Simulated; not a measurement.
# N2Pd2Au, PBE: a self-consistent calculation at fixed positions

Program: an electronic-structure code (development build), plane waves with its own PAW datasets. The cell is a crystal's, with a point defect. It was generated, and needn't be a real material.

## Input

Lengths are in Å, energies in eV and positions fractional. Keys for the starting density, mixing and convergence are left out.

```yaml
crystal:
  lattice:
    - [5.097453, 5.854329, -0.054179]
    - [5.148842, -5.898764, -0.053273]
    - [1.414422, -0.005452, -5.527394]
  atoms:
    - { symbol: "N", position: [0.396607, 0.611279, 0.770739] }
    - { symbol: "N", position: [0.624612, 0.398988, 0.242768] }
    - { symbol: Pd, position: [0.008982, 0.99626, 0.022657] }
    - { symbol: Pd, position: [0.00187, 0.015232, 0.498645] }
    - { symbol: Au, position: [0.476604, 0.984265, 0.181753] }
kpoints:
  mp_grid: { grid: [3, 3, 3], shift: [0.5, 0.5, 0.5] }
magnetization:
  spin_polarized: false
scf:
  occupations: { method: fermi_dirac }
  lower_state_search: "off"
hamiltonian:
  pseudopotentials: { kind: paw }
  xc: pbe
basis:
  ecutwfc: 420
```

## Result

- Free energy: -27840.6095 eV per cell, -5568.1219 eV per atom (its zero depends on the PAW datasets)
- Energy extrapolated to zero smearing: -27840.2056 eV per cell
- Valence electrons: 65
- k-points at the start of the run: 14
- Spin: not polarised

Electrons near each atom are the smooth valence density's integral over a sphere (radii in Å: N 1.02, Pd 1.40, Au 1.40). The spheres may overlap, only waves up to 11 Å⁻¹ are summed, and the values aren't ionic charges.

| Atom | Electrons |
|---|---|
| N 1 | 4.02 |
| N 2 | 4.02 |
| Pd 3 | 16.85 |
| Pd 4 | 16.85 |
| Au 5 | 17.48 |

Long-wave Fourier components of the smooth valence density, as its integral over the cell times exp(-iG·r), in electrons:

| h k l | d, Å | Re | Im |
|---|---|---|---|
| 0 1 0 | 7.603 | 43.1 | 0.74 |
| 1 0 0 | 7.540 | 8.75 | -3.24 |
| 1 -1 0 | 5.876 | 16.7 | -0.85 |
| 0 0 1 | 5.512 | 7.38 | -17.2 |
| 0 1 1 | 4.953 | 2.01 | -13.7 |
| 1 1 0 | 4.950 | 23.4 | -6.77 |
| 1 0 1 | 4.937 | -3.88 | 9.64 |
| 1 1 1 | 4.271 | -9.03 | 10.4 |
| 0 1 -1 | 4.094 | 8.86 | 17.5 |
| 1 0 -1 | 4.084 | -9.63 | -12.2 |
| 1 -1 1 | 4.021 | -14.3 | 8.92 |
| 1 -1 -1 | 4.020 | 2.40 | -13.4 |
| 0 2 0 | 3.802 | 42.3 | 0.66 |
| 2 0 0 | 3.770 | 41.2 | 2.02 |

This state isn't known to be the ground state.
